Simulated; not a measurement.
# K2MoCl6Na, r2SCAN +U: a self-consistent calculation at fixed positions

Program: an electronic-structure code (development build), plane waves with its own PAW datasets. The cell is a known structure type with other elements put in, at an estimated volume. It was generated, and needn't be a real material.

## Input

Lengths are in Å, energies in eV and positions fractional. Keys for the starting density, mixing and convergence are left out.

```yaml
crystal:
  lattice:
    - [0.0, 5.07057, 5.07057]
    - [5.07057, 0.0, 5.07057]
    - [5.07057, 5.07057, 0.0]
  atoms:
    - { symbol: K, position: [0.75, 0.75, 0.75] }
    - { symbol: K, position: [0.25, 0.25, 0.25] }
    - { symbol: Mo, position: [0.5, 0.5, 0.5] }
    - { symbol: Cl, position: [0.26496, 0.73504, 0.73504] }
    - { symbol: Cl, position: [0.73504, 0.26496, 0.73504] }
    - { symbol: Cl, position: [0.73504, 0.26496, 0.26496] }
    - { symbol: Cl, position: [0.26496, 0.73504, 0.26496] }
    - { symbol: Cl, position: [0.73504, 0.73504, 0.26496] }
    - { symbol: Cl, position: [0.26496, 0.26496, 0.73504] }
    - { symbol: Na, position: [0.0, 0.0, 0.0] }
kpoints:
  mp_grid: { grid: [3, 3, 3], shift: [0.0, 0.0, 0.0] }
magnetization:
  spin_polarized: true
scf:
  occupations: { method: methfessel_paxton, width: 0.0549 }
hamiltonian:
  pseudopotentials: { kind: paw }
  xc: r2scan
  hubbard:
    projectors: all-electron-ortho-atomic
    sites: [{ species: Mo, l: d, u_eff: 2.74 }]
    double_counting: amf
total_charge: -1
basis:
  ecutwfc: 500
```

## Result

- Free energy: -16055.1632 eV per cell, -1605.5163 eV per atom (its zero depends on the PAW datasets)
- Energy extrapolated to zero smearing: -16055.1632 eV per cell
- Valence electrons: 84
- k-points at the start of the run: 14 (the crystal's symmetry wasn't imposed)
- Spin: collinear, with every site's spin moment under 0.01 μB

Electrons near each atom are the smooth valence density's integral over a sphere (radii in Å: K 1.40, Mo 1.40, Cl 1.28, Na 1.40). The spheres may overlap, only waves up to 11 Å⁻¹ are summed, and the values aren't ionic charges.

| Atom | Electrons |
|---|---|
| K 1 | 7.78 |
| K 2 | 7.78 |
| Mo 3 | 12.90 |
| Cl 4 | 6.35 |
| Cl 5 | 6.35 |
| Cl 6 | 6.35 |
| Cl 7 | 6.35 |
| Cl 8 | 6.35 |
| Cl 9 | 6.35 |
| Na 10 | 8.35 |

Eigenvalues of the Hubbard occupation matrices (spin up; spin down):

- Mo 3 4d: 0.10 0.27 0.27 0.96 0.97; 0.10 0.27 0.27 0.96 0.97

Long-wave Fourier components of the smooth valence density, as its integral over the cell times exp(-iG·r), in electrons:

| h k l | d, Å | Re | Im |
|---|---|---|---|
| 0 0 1 | 5.855 | -7.02 | 0.00 |
| 0 1 0 | 5.855 | -7.02 | 0.00 |
| 1 0 0 | 5.855 | -7.00 | 0.00 |
| 1 1 1 | 5.855 | -7.00 | 0.00 |
| 0 1 1 | 5.071 | 16.4 | 0.00 |
| 1 0 1 | 5.071 | 16.4 | 0.00 |
| 1 1 0 | 5.071 | 16.4 | 0.00 |
| 0 1 -1 | 3.585 | 19.2 | 0.00 |
| 1 0 -1 | 3.585 | 19.1 | 0.00 |
| 1 1 2 | 3.585 | 19.1 | 0.00 |
| 1 -1 0 | 3.585 | 19.1 | 0.00 |
| 1 2 1 | 3.585 | 19.1 | 0.00 |
| 2 1 1 | 3.585 | 19.0 | 0.00 |
| 0 1 2 | 3.058 | -0.54 | 0.00 |

This state isn't known to be the ground state.
